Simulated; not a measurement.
# PdSe3Sm2Rb2, PBE: a self-consistent calculation at fixed positions

Program: an electronic-structure code (development build), plane waves with its own PAW datasets. The cell is a crystal's, with a point defect. It was generated, and needn't be a real material.

## Input

Lengths are in Å, energies in eV and positions fractional. Keys for the starting density, mixing and convergence are left out.

```yaml
crystal:
  lattice:
    - [6.328246, 3.734235, -0.053022]
    - [-2.08417, 3.690508, 0.026326]
    - [2.036347, 1.258545, 7.733859]
  atoms:
    - { symbol: Pd, position: [0.26942, 0.535062, 0.70041] }
    - { symbol: Se, position: [0.787376, 0.979371, 0.673934] }
    - { symbol: Se, position: [0.224586, 0.963578, 0.296933] }
    - { symbol: Se, position: [0.74086, 0.506192, 0.295651] }
    - { symbol: Sm, position: [0.976131, 0.539494, 0.517775] }
    - { symbol: Sm, position: [0.526158, 0.002711, 0.497384] }
    - { symbol: Rb, position: [0.023991, 0.983025, 0.997129] }
    - { symbol: Rb, position: [0.515467, 0.499178, 0.023034] }
kpoints:
  mp_grid: { grid: [3, 4, 3], shift: [0.0, 0.5, 0.0] }
magnetization:
  spin_polarized: false
scf:
  occupations: { method: fermi_dirac }
  lower_state_search: "off"
hamiltonian:
  pseudopotentials: { kind: paw }
  xc: pbe
basis:
  ecutwfc: 420
```

## Result

- Free energy: -46403.7661 eV per cell, -5800.4708 eV per atom (its zero depends on the PAW datasets)
- Energy extrapolated to zero smearing: -46402.9611 eV per cell
- Valence electrons: 116
- k-points at the start of the run: 18
- Spin: not polarised

Electrons near each atom are the smooth valence density's integral over a sphere (radii in Å: Pd 1.40, Se 1.40, Sm 1.40, Rb 1.40). The spheres may overlap, only waves up to 11 Å⁻¹ are summed, and the values aren't ionic charges.

| Atom | Electrons |
|---|---|
| Pd 1 | 17.21 |
| Se 2 | 15.32 |
| Se 3 | 15.05 |
| Se 4 | 15.16 |
| Sm 5 | 13.85 |
| Sm 6 | 13.71 |
| Rb 7 | 7.49 |
| Rb 8 | 7.49 |

Long-wave Fourier components of the smooth valence density, as its integral over the cell times exp(-iG·r), in electrons:

| h k l | d, Å | Re | Im |
|---|---|---|---|
| 0 0 1 | 7.750 | -33.7 | 0.86 |
| 1 0 0 | 7.034 | 2.95 | 1.98 |
| 1 0 1 | 6.169 | 1.55 | -3.54 |
| 1 0 -1 | 4.591 | -3.78 | -7.68 |
| 0 1 0 | 4.237 | -1.13 | 11.6 |
| 1 0 2 | 3.903 | 1.16 | 5.23 |
| 0 0 2 | 3.875 | -8.00 | -7.93 |
| 0 1 1 | 3.738 | -3.34 | -6.24 |
| 0 1 -1 | 3.698 | -0.55 | -2.72 |
| 1 1 0 | 3.653 | 0.86 | 3.34 |
| 2 0 1 | 3.620 | -6.97 | -3.18 |
| 1 -1 0 | 3.607 | -5.80 | -3.99 |
| 1 1 1 | 3.531 | -18.5 | -7.00 |
| 2 0 0 | 3.517 | -18.3 | 0.75 |

This state isn't known to be the ground state.
